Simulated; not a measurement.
# ReO6S2Er, PBE: a self-consistent calculation at fixed positions

Program: an electronic-structure code (development build), plane waves with its own PAW datasets. The cell is a known structure type with other elements put in, then strained and with its atoms displaced. It was generated, and needn't be a real material.

## Input

Lengths are in Å, energies in eV and positions fractional. Keys for the starting density, mixing and convergence are left out.

```yaml
crystal:
  lattice:
    - [-0.13493, 3.896177, 3.97115]
    - [3.933837, -0.081787, 3.918006]
    - [3.919841, 3.829037, -0.06779]
  atoms:
    - { symbol: Re, position: [0.036545, 0.99815, 0.972851] }
    - { symbol: O, position: [0.685082, 0.269384, 0.275839] }
    - { symbol: O, position: [0.248356, 0.735875, 0.268688] }
    - { symbol: O, position: [0.274021, 0.745795, 0.80252] }
    - { symbol: O, position: [0.760248, 0.247477, 0.759186] }
    - { symbol: O, position: [0.251384, 0.256729, 0.762745] }
    - { symbol: O, position: [0.749983, 0.738138, 0.252444] }
    - { symbol: S, position: [0.271138, 0.214995, 0.273577] }
    - { symbol: S, position: [0.753501, 0.761689, 0.760892] }
    - { symbol: Er, position: [0.490823, 0.498846, 0.524857] }
kpoints:
  mp_grid: { grid: [4, 4, 4], shift: [0.0, 0.0, 0.0] }
magnetization:
  spin_polarized: false
scf:
  occupations: { method: fermi_dirac }
  lower_state_search: "off"
hamiltonian:
  pseudopotentials: { kind: paw }
  xc: pbe
basis:
  ecutwfc: 420
```

## Result

- Free energy: -28151.6599 eV per cell, -2815.1660 eV per atom (its zero depends on the PAW datasets)
- Energy extrapolated to zero smearing: -28151.3105 eV per cell
- Valence electrons: 85
- k-points at the start of the run: 36
- Spin: not polarised

Electrons near each atom are the smooth valence density's integral over a sphere (radii in Å: Re 1.40, O 0.95, S 1.32, Er 1.40). The spheres may overlap, only waves up to 11 Å⁻¹ are summed, and the values aren't ionic charges.

| Atom | Electrons |
|---|---|
| Re 1 | 14.47 |
| O 2 | 5.56 |
| O 3 | 5.66 |
| O 4 | 5.81 |
| O 5 | 5.69 |
| O 6 | 5.74 |
| O 7 | 5.55 |
| S 8 | 4.77 |
| S 9 | 4.76 |
| Er 10 | 21.39 |

Long-wave Fourier components of the smooth valence density, as its integral over the cell times exp(-iG·r), in electrons:

| h k l | d, Å | Re | Im |
|---|---|---|---|
| 1 0 0 | 4.668 | -10.2 | -3.88 |
| 0 1 0 | 4.587 | -7.48 | 0.10 |
| 0 0 1 | 4.563 | -6.26 | 4.44 |
| 1 1 1 | 4.461 | -4.80 | 0.64 |
| 0 1 1 | 3.991 | 30.0 | 1.87 |
| 1 1 0 | 3.977 | 29.3 | -0.12 |
| 1 0 1 | 3.901 | 28.9 | -1.39 |
| 1 0 -1 | 2.861 | 17.3 | -2.83 |
| 1 -1 0 | 2.844 | 17.7 | -2.72 |
| 0 1 -1 | 2.792 | 16.4 | 1.71 |
| 2 1 1 | 2.779 | 15.4 | -2.45 |
| 1 2 1 | 2.775 | 17.3 | 0.25 |
| 1 1 2 | 2.739 | 17.3 | 0.34 |
| 1 -1 -1 | 2.446 | -3.22 | -4.28 |

This state isn't known to be the ground state.
